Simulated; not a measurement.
# LaO3Mn, PBE +U: a self-consistent calculation at fixed positions

Program: an electronic-structure code (development build), plane waves with its own PAW datasets. The cell is a slab in vacuum. It was generated, and needn't be a real material.

## Input

Lengths are in Å, energies in eV and positions fractional. Keys for the starting density, mixing and convergence are left out.

```yaml
crystal:
  lattice:
    - [3.840004, 0.0, 0.0]
    - [0.124648, -3.749365, 0.0]
    - [0.0, 0.0, 18.99998923]
  atoms:
    - { symbol: La, position: [0.000618, 0.987104, 0.44996406] }
    - { symbol: O, position: [0.064721, 0.46342, 0.54344097] }
    - { symbol: O, position: [0.471813, 0.430881, 0.44736868] }
    - { symbol: O, position: [0.526668, 0.979353, 0.55263133] }
    - { symbol: Mn, position: [0.486076, 0.496023, 0.55182763], spin: 4.5 }
kpoints:
  mp_grid: { grid: [5, 5, 1], shift: [0.0, 0.5, 0.0] }
magnetization:
  spin_polarized: true
scf:
  occupations: { method: gaussian, width: 0.0528 }
  lower_state_search: "off"
hamiltonian:
  pseudopotentials: { kind: paw }
  xc: pbe
  hubbard:
    projectors: all-electron-ortho-atomic
    sites: [{ species: Mn, l: d, u_eff: 6.23 }]
efield:
  axis: 3
  dipole_correction: true
basis:
  ecutwfc: 420
```

## Result

- Free energy: -11850.7547 eV per cell, -2370.1509 eV per atom (its zero depends on the PAW datasets)
- Energy extrapolated to zero smearing: -11850.7547 eV per cell
- Valence electrons: 44
- k-points at the start of the run: 13
- Spin: collinear
- Total spin moment of the cell: about 4.0 μB

Electrons near each atom are the smooth valence density's integral over a sphere (radii in Å: La 1.40, O 0.95, Mn 1.40). The spheres may overlap, only waves up to 11 Å⁻¹ are summed, and the values aren't ionic charges. The spin moments are the program's own, from other spheres that don't overlap.

| Atom | Electrons | Spin moment, μB |
|---|---|---|
| La 1 | 8.16 | 0.03 |
| O 2 | 5.82 | -0.04 |
| O 3 | 5.63 | 0.01 |
| O 4 | 5.72 | -0.05 |
| Mn 5 | 15.82 | 2.94 |

Eigenvalues of the Hubbard occupation matrices (spin up; spin down):

- Mn 5 3d: 0.51 0.96 0.99 0.99 0.99; 0.06 0.08 0.11 0.13 0.26

Long-wave Fourier components of the smooth valence density, as its integral over the cell times exp(-iG·r), in electrons:

| h k l | d, Å | Re | Im |
|---|---|---|---|
| 0 0 1 | 19.000 | -41.2 | 3.13 |
| 0 0 2 | 9.500 | 33.6 | -6.06 |
| 0 0 3 | 6.333 | -22.7 | 8.51 |
| 0 0 4 | 4.750 | 10.7 | -10.2 |
| 1 0 0 | 3.838 | -11.3 | -3.14 |
| 0 0 5 | 3.800 | 0.51 | 10.8 |
| 1 0 1 | 3.762 | 10.9 | -0.97 |
| 1 0 -1 | 3.762 | 10.3 | 6.92 |
| 0 1 0 | 3.749 | -10.5 | -2.51 |
| 0 1 1 | 3.678 | 9.53 | -0.97 |
| 0 1 -1 | 3.678 | 10.4 | 5.70 |
| 1 0 2 | 3.558 | -9.02 | 4.69 |
| 1 0 -2 | 3.558 | -7.94 | -9.74 |
| 0 1 2 | 3.488 | -7.73 | 4.21 |

This state isn't known to be the ground state.
